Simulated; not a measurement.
# ZrTe, RPBE with spin-orbit coupling: a self-consistent calculation at fixed positions

Program: an electronic-structure code (development build), plane waves with its own PAW datasets. The cell matches entry 1541211 of the Crystallography Open Database, at 1.048 times its volume per atom.

## Input

Lengths are in Å, energies in eV and positions fractional. Keys for the starting density, mixing and convergence are left out.

```yaml
crystal:
  lattice:
    - [3.82232018, 0.0, 0.0]
    - [-1.91116009, 3.31022273, 0.0]
    - [0.0, 0.0, 3.92288083]
  atoms:
    - { symbol: Zr, position: [0.0, 0.0, 0.0] }
    - { symbol: Te, position: [0.3333, 0.6667, 0.5] }
kpoints:
  mp_grid: { grid: [5, 5, 5], shift: [0.0, 0.0, 0.0] }
magnetization:
  noncollinear: true
  spin_orbit: true
scf:
  occupations: { method: fermi_dirac, width: 0.0378 }
hamiltonian:
  pseudopotentials: { kind: paw_fr }
  xc: rpbe
basis:
  ecutwfc: 420
```

## Result

- Free energy: -11184.7561 eV per cell, -5592.3781 eV per atom (its zero depends on the PAW datasets)
- Energy extrapolated to zero smearing: -11184.7552 eV per cell
- Valence electrons: 28
- k-points at the start of the run: 27
- Spin: spinor wavefunctions, with every site's spin moment under 0.01 μB

Electrons near each atom are the smooth valence density's integral over a sphere (radii in Å: Zr 1.40, Te 1.40). The spheres may overlap, only waves up to 11 Å⁻¹ are summed, and the values aren't ionic charges.

| Atom | Electrons |
|---|---|
| Zr 1 | 9.97 |
| Te 2 | 14.30 |

Long-wave Fourier components of the smooth valence density, as its integral over the cell times exp(-iG·r), in electrons:

| h k l | d, Å | Re | Im |
|---|---|---|---|
| 0 0 1 | 3.923 | -3.73 | 0.00 |
| 1 -1 0 | 3.310 | 1.41 | 8.75 |
| 0 1 0 | 3.310 | 1.42 | 8.75 |
| 1 0 0 | 3.310 | 1.42 | -8.75 |
| 1 -1 1 | 2.530 | 8.64 | -6.91 |
| 1 -1 -1 | 2.530 | 8.64 | -6.91 |
| 0 1 1 | 2.530 | 8.64 | -6.92 |
| 0 1 -1 | 2.530 | 8.64 | -6.92 |
| 1 0 1 | 2.530 | 8.64 | 6.92 |
| 1 0 -1 | 2.530 | 8.64 | 6.92 |
| 0 0 2 | 1.961 | 8.90 | 0.00 |
| 1 -2 0 | 1.911 | 8.54 | 0.00 |
| 2 -1 0 | 1.911 | 8.54 | 0.00 |
| 1 1 0 | 1.911 | 8.54 | 0.00 |

This state isn't known to be the ground state.
